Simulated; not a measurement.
# S4Rb4Mn2, r2SCAN +U: a self-consistent calculation at fixed positions

Program: an electronic-structure code (development build), plane waves with its own PAW datasets. The cell is strained, with displaced atoms. It was generated, and needn't be a real material.

## Input

Lengths are in Å, energies in eV and positions fractional. Keys for the starting density, mixing and convergence are left out.

```yaml
crystal:
  lattice:
    - [-0.087271, -0.064681, 6.452981]
    - [6.644672, 0.027117, -0.098695]
    - [3.390997, 6.270781, -3.343344]
  atoms:
    - { symbol: S, position: [0.850713, 0.26403, 0.78144] }
    - { symbol: S, position: [0.084945, 0.714726, 0.217728] }
    - { symbol: S, position: [0.612796, 0.077761, 0.198597] }
    - { symbol: S, position: [0.405933, 0.919383, 0.817468] }
    - { symbol: Rb, position: [0.131248, 0.173272, 0.315945] }
    - { symbol: Rb, position: [0.813695, 0.784682, 0.718102] }
    - { symbol: Rb, position: [0.286627, 0.472648, 0.708918] }
    - { symbol: Rb, position: [0.634065, 0.523584, 0.274873] }
    - { symbol: Mn, position: [0.218887, 0.036931, 0.987572] }
    - { symbol: Mn, position: [0.733435, 0.988212, 0.978505] }
kpoints:
  mp_grid: { grid: [3, 3, 3], shift: [0.5, 0.5, 0.0] }
magnetization:
  spin_polarized: false
scf:
  occupations: { method: fermi_dirac }
  lower_state_search: "off"
hamiltonian:
  pseudopotentials: { kind: paw }
  xc: r2scan
  hubbard:
    projectors: all-electron-ortho-atomic
    sites: [{ species: Mn, l: d, u_eff: 1.42 }]
basis:
  ecutwfc: 500
```

## Result

- Free energy: -24546.9228 eV per cell, -2454.6923 eV per atom (its zero depends on the PAW datasets)
- Energy extrapolated to zero smearing: -24546.8987 eV per cell
- Valence electrons: 90
- k-points at the start of the run: 14
- Spin: not polarised

Electrons near each atom are the smooth valence density's integral over a sphere (radii in Å: S 1.32, Rb 1.40, Mn 1.40). The spheres may overlap, only waves up to 11 Å⁻¹ are summed, and the values aren't ionic charges.

| Atom | Electrons |
|---|---|
| S 1 | 5.51 |
| S 2 | 5.38 |
| S 3 | 5.36 |
| S 4 | 5.54 |
| Rb 5 | 7.49 |
| Rb 6 | 7.49 |
| Rb 7 | 7.51 |
| Rb 8 | 7.51 |
| Mn 9 | 14.38 |
| Mn 10 | 14.88 |

Eigenvalues of the Hubbard occupation matrices (for one spin):

- Mn 9 3d: 0.12 0.16 0.80 0.90 0.96
- Mn 10 3d: 0.22 0.31 0.46 0.96 0.97

Long-wave Fourier components of the smooth valence density, as its integral over the cell times exp(-iG·r), in electrons:

| h k l | d, Å | Re | Im |
|---|---|---|---|
| 0 0 1 | 6.224 | 25.5 | 2.86 |
| 0 1 1 | 5.879 | 25.6 | 1.41 |
| 0 1 0 | 5.842 | 24.6 | -1.60 |
| 1 0 -1 | 5.776 | -0.75 | 2.05 |
| 1 0 0 | 5.679 | 1.71 | 1.84 |
| 1 -1 -1 | 4.694 | 7.11 | 1.80 |
| 1 1 0 | 4.563 | -4.92 | 0.01 |
| 1 -1 -2 | 3.785 | 1.57 | -1.96 |
| 1 -1 0 | 3.711 | 7.91 | 2.58 |
| 1 1 -1 | 3.697 | 3.79 | 4.52 |
| 1 1 1 | 3.664 | -7.25 | -3.64 |
| 0 1 2 | 3.531 | 29.7 | 4.63 |
| 1 0 -2 | 3.523 | -0.20 | -3.07 |
| 0 1 -1 | 3.507 | 28.4 | -2.48 |

This state isn't known to be the ground state.
